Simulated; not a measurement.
# O2Bi2F2Yb2, PBE +U: a self-consistent calculation at fixed positions

Program: an electronic-structure code (development build), plane waves with its own PAW datasets. The cell is a known structure type with other elements put in, then strained and with its atoms displaced. It was generated, and needn't be a real material.

## Input

Lengths are in Å, energies in eV and positions fractional. Keys for the starting density, mixing and convergence are left out.

```yaml
crystal:
  lattice:
    - [2.681719, 2.70148, -0.009084]
    - [2.694119, -2.71388, -0.006248]
    - [0.038872, 0.007191, -13.616072]
  atoms:
    - { symbol: O, position: [0.286223, 0.223595, 0.993139] }
    - { symbol: O, position: [0.79225, 0.769167, 0.000399] }
    - { symbol: Bi, position: [0.202912, 0.749843, 0.909824] }
    - { symbol: Bi, position: [0.672987, 0.246677, 0.089365] }
    - { symbol: F, position: [0.286752, 0.268669, 0.496101] }
    - { symbol: F, position: [0.774807, 0.771791, 0.492563] }
    - { symbol: Yb, position: [0.293866, 0.774676, 0.588567] }
    - { symbol: Yb, position: [0.754269, 0.135681, 0.403608] }
kpoints:
  mp_grid: { grid: [5, 5, 2], shift: [0.5, 0.5, 0.5] }
magnetization:
  spin_polarized: true
scf:
  occupations: { method: fermi_dirac }
hamiltonian:
  pseudopotentials: { kind: paw }
  xc: pbe
  hubbard:
    projectors: all-electron-ortho-atomic
    sites: [{ species: Yb, l: f, u_eff: 4.84 }]
basis:
  ecutwfc: 420
```

## Result

- Free energy: -55133.2686 eV per cell, -6891.6586 eV per atom (its zero depends on the PAW datasets)
- Energy extrapolated to zero smearing: -55133.2169 eV per cell
- Valence electrons: 104
- k-points at the start of the run: 25
- Spin: collinear, with every site's spin moment under 0.01 μB

Electrons near each atom are the smooth valence density's integral over a sphere (radii in Å: O 0.95, Bi 1.40, F 0.96, Yb 1.40). The spheres may overlap, only waves up to 11 Å⁻¹ are summed, and the values aren't ionic charges.

| Atom | Electrons |
|---|---|
| O 1 | 5.77 |
| O 2 | 5.74 |
| Bi 3 | 12.92 |
| Bi 4 | 12.89 |
| F 5 | 6.77 |
| F 6 | 6.88 |
| Yb 7 | 22.17 |
| Yb 8 | 22.58 |

Long-wave Fourier components of the smooth valence density, as its integral over the cell times exp(-iG·r), in electrons:

| h k l | d, Å | Re | Im |
|---|---|---|---|
| 0 0 1 | 13.616 | -16.7 | -1.15 |
| 0 0 2 | 6.808 | 52.8 | 2.29 |
| 0 0 3 | 4.539 | 2.12 | -0.25 |
| 0 1 0 | 3.824 | 16.9 | 4.36 |
| 1 0 0 | 3.806 | -6.50 | 0.06 |
| 0 1 1 | 3.685 | -38.0 | -9.41 |
| 0 1 -1 | 3.678 | 16.1 | 1.51 |
| 1 0 1 | 3.670 | 32.3 | 0.07 |
| 1 0 -1 | 3.661 | -26.1 | -1.58 |
| 0 0 4 | 3.404 | -14.3 | -0.04 |
| 0 1 2 | 3.339 | 19.1 | 11.2 |
| 0 1 -2 | 3.329 | -5.47 | -5.36 |
| 1 0 2 | 3.329 | -19.7 | 9.01 |
| 1 0 -2 | 3.316 | 13.9 | -11.8 |

This state isn't known to be the ground state.
